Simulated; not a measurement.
# W2Co2O8, PBE +U: a self-consistent calculation at fixed positions

Program: an electronic-structure code (development build), plane waves with its own PAW datasets. The cell is a known structure type with other elements put in, at an estimated volume. It was generated, and needn't be a real material.

## Input

Lengths are in Å, energies in eV and positions fractional. Keys for the starting density, mixing and convergence are left out.

```yaml
crystal:
  lattice:
    - [4.70267946, 0.0, 0.0]
    - [0.71898406, 5.79712667, 0.0]
    - [-0.20367229, -0.11558894, 4.87835669]
  atoms:
    - { symbol: W, position: [0.02109, 0.17346, 0.25401], spin: 1.0 }
    - { symbol: W, position: [0.97891, 0.82654, 0.74599], spin: -1.0 }
    - { symbol: Co, position: [0.4956, 0.6596, 0.2456], spin: 3.0 }
    - { symbol: Co, position: [0.5044, 0.3404, 0.7544], spin: -3.0 }
    - { symbol: O, position: [0.251, 0.3543, 0.426] }
    - { symbol: O, position: [0.749, 0.6457, 0.574] }
    - { symbol: O, position: [0.217, 0.8825, 0.43] }
    - { symbol: O, position: [0.783, 0.1175, 0.57] }
    - { symbol: O, position: [0.734, 0.3803, 0.096] }
    - { symbol: O, position: [0.266, 0.6197, 0.904] }
    - { symbol: O, position: [0.783, 0.9075, 0.053] }
    - { symbol: O, position: [0.217, 0.0925, 0.947] }
kpoints:
  mp_grid: { grid: [4, 3, 4], shift: [0.5, 0.5, 0.5] }
magnetization:
  spin_polarized: true
scf:
  occupations: { method: fermi_dirac }
hamiltonian:
  pseudopotentials: { kind: paw }
  xc: pbe
  hubbard:
    projectors: all-electron-ortho-atomic
    sites: [{ species: Co, l: d, u: 2.4, j: 0.85 }]
basis:
  ecutwfc: 420
```

## Result

- Free energy: -35561.0827 eV per cell, -2963.4236 eV per atom (its zero depends on the PAW datasets)
- Energy extrapolated to zero smearing: -35561.0827 eV per cell
- Valence electrons: 110
- k-points at the start of the run: 24
- Spin: collinear
- Total spin moment of the cell: about 0.0 μB

Electrons near each atom are the smooth valence density's integral over a sphere (radii in Å: W 1.40, Co 1.39, O 0.95). The spheres may overlap, only waves up to 11 Å⁻¹ are summed, and the values aren't ionic charges. The spin moments are the program's own, from other spheres that don't overlap.

| Atom | Electrons | Spin moment, μB |
|---|---|---|
| W 1 | 13.66 | -0.01 |
| W 2 | 13.66 | 0.01 |
| Co 3 | 16.66 | 2.44 |
| Co 4 | 16.66 | -2.44 |
| O 5 | 5.80 | -0.01 |
| O 6 | 5.80 | 0.01 |
| O 7 | 5.80 | 0.03 |
| O 8 | 5.80 | -0.03 |
| O 9 | 5.80 | 0.00 |
| O 10 | 5.80 | 0.00 |
| O 11 | 5.79 | 0.01 |
| O 12 | 5.79 | -0.01 |

Long-wave Fourier components of the smooth valence density, as its integral over the cell times exp(-iG·r), in electrons:

| h k l | d, Å | Re | Im |
|---|---|---|---|
| 0 1 0 | 5.795 | -3.39 | 0.00 |
| 1 0 0 | 4.663 | -5.81 | 0.00 |
| 1 1 0 | 3.871 | 25.7 | 0.00 |
| 0 1 -1 | 3.776 | -4.67 | 0.00 |
| 0 1 1 | 3.689 | 4.71 | 0.00 |
| 1 0 -1 | 3.438 | 0.94 | 0.00 |
| 1 -1 0 | 3.434 | 26.6 | 0.00 |
| 1 0 1 | 3.308 | -4.38 | 0.00 |
| 1 1 -1 | 3.106 | 37.7 | 0.00 |
| 1 1 1 | 2.964 | -31.5 | 0.00 |
| 0 2 0 | 2.898 | -15.6 | 0.00 |
| 1 -1 -1 | 2.827 | -29.3 | 0.00 |
| 1 -1 1 | 2.789 | 27.9 | 0.00 |
| 1 2 0 | 2.608 | 2.12 | 0.00 |

This state isn't known to be the ground state.
